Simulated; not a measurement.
# Ti2Mn4O8, a composed functional: a self-consistent calculation at fixed positions

Program: an electronic-structure code (development build), plane waves with its own PAW datasets. The cell is a known structure type with other elements put in, at an estimated volume. It was generated, and needn't be a real material.

## Input

Lengths are in Å, energies in eV and positions fractional. Keys for the starting density, mixing and convergence are left out.

```yaml
crystal:
  lattice:
    - [0.0, 4.22266972, 4.22266972]
    - [4.22266972, 0.0, 4.22266972]
    - [4.22266972, 4.22266972, 0.0]
  atoms:
    - { symbol: Ti, position: [0.125, 0.125, 0.125] }
    - { symbol: Ti, position: [0.875, 0.875, 0.875] }
    - { symbol: Mn, position: [0.5, 0.5, 0.5] }
    - { symbol: Mn, position: [0.0, 0.5, 0.5] }
    - { symbol: Mn, position: [0.5, 0.5, 0.0] }
    - { symbol: Mn, position: [0.5, 0.0, 0.5] }
    - { symbol: O, position: [0.2613, 0.2613, 0.2613] }
    - { symbol: O, position: [0.2839, 0.7387, 0.7387] }
    - { symbol: O, position: [0.2613, 0.2613, 0.7161] }
    - { symbol: O, position: [0.7387, 0.2839, 0.7387] }
    - { symbol: O, position: [0.7161, 0.2613, 0.2613] }
    - { symbol: O, position: [0.7387, 0.7387, 0.7387] }
    - { symbol: O, position: [0.2613, 0.7161, 0.2613] }
    - { symbol: O, position: [0.7387, 0.7387, 0.2839] }
kpoints:
  mp_grid: { grid: [4, 4, 4], shift: [0.0, 0.0, 0.0] }
magnetization:
  spin_polarized: false
scf:
  occupations: { method: fermi_dirac }
  lower_state_search: "off"
hamiltonian:
  pseudopotentials: { kind: paw }
  xc: { exchange: r2scan, correlation: pbesol }
basis:
  ecutwfc: 500
```

## Result

- Free energy: -25212.1372 eV per cell, -1800.8669 eV per atom (its zero depends on the PAW datasets)
- Energy extrapolated to zero smearing: -25211.8043 eV per cell
- Valence electrons: 132
- k-points at the start of the run: 8
- Spin: not polarised

Electrons near each atom are the smooth valence density's integral over a sphere (radii in Å: Ti 1.40, Mn 1.40, O 0.95). The spheres may overlap, only waves up to 11 Å⁻¹ are summed, and the values aren't ionic charges.

| Atom | Electrons |
|---|---|
| Ti 1 | 11.18 |
| Ti 2 | 11.18 |
| Mn 3 | 15.06 |
| Mn 4 | 15.06 |
| Mn 5 | 15.06 |
| Mn 6 | 15.06 |
| O 7 | 5.77 |
| O 8 | 5.77 |
| O 9 | 5.77 |
| O 10 | 5.77 |
| O 11 | 5.77 |
| O 12 | 5.77 |
| O 13 | 5.77 |
| O 14 | 5.77 |

Long-wave Fourier components of the smooth valence density, as its integral over the cell times exp(-iG·r), in electrons:

| h k l | d, Å | Re | Im |
|---|---|---|---|
| 0 0 1 | 4.876 | -16.8 | 0.00 |
| 0 1 0 | 4.876 | -16.8 | 0.00 |
| 1 0 0 | 4.876 | -16.8 | 0.00 |
| 1 1 1 | 4.876 | 16.8 | 0.00 |
| 0 1 -1 | 2.986 | 14.9 | 0.00 |
| 1 0 -1 | 2.986 | 14.9 | 0.00 |
| 1 1 2 | 2.986 | -14.9 | 0.00 |
| 1 2 1 | 2.986 | -14.9 | 0.00 |
| 1 -1 0 | 2.986 | 14.9 | 0.00 |
| 2 1 1 | 2.986 | -14.9 | 0.00 |
| 0 1 2 | 2.546 | -26.5 | 0.00 |
| 0 2 1 | 2.546 | -26.5 | 0.00 |
| 1 0 2 | 2.546 | -26.5 | 0.00 |
| 1 1 -1 | 2.546 | 26.5 | 0.00 |

This state isn't known to be the ground state.
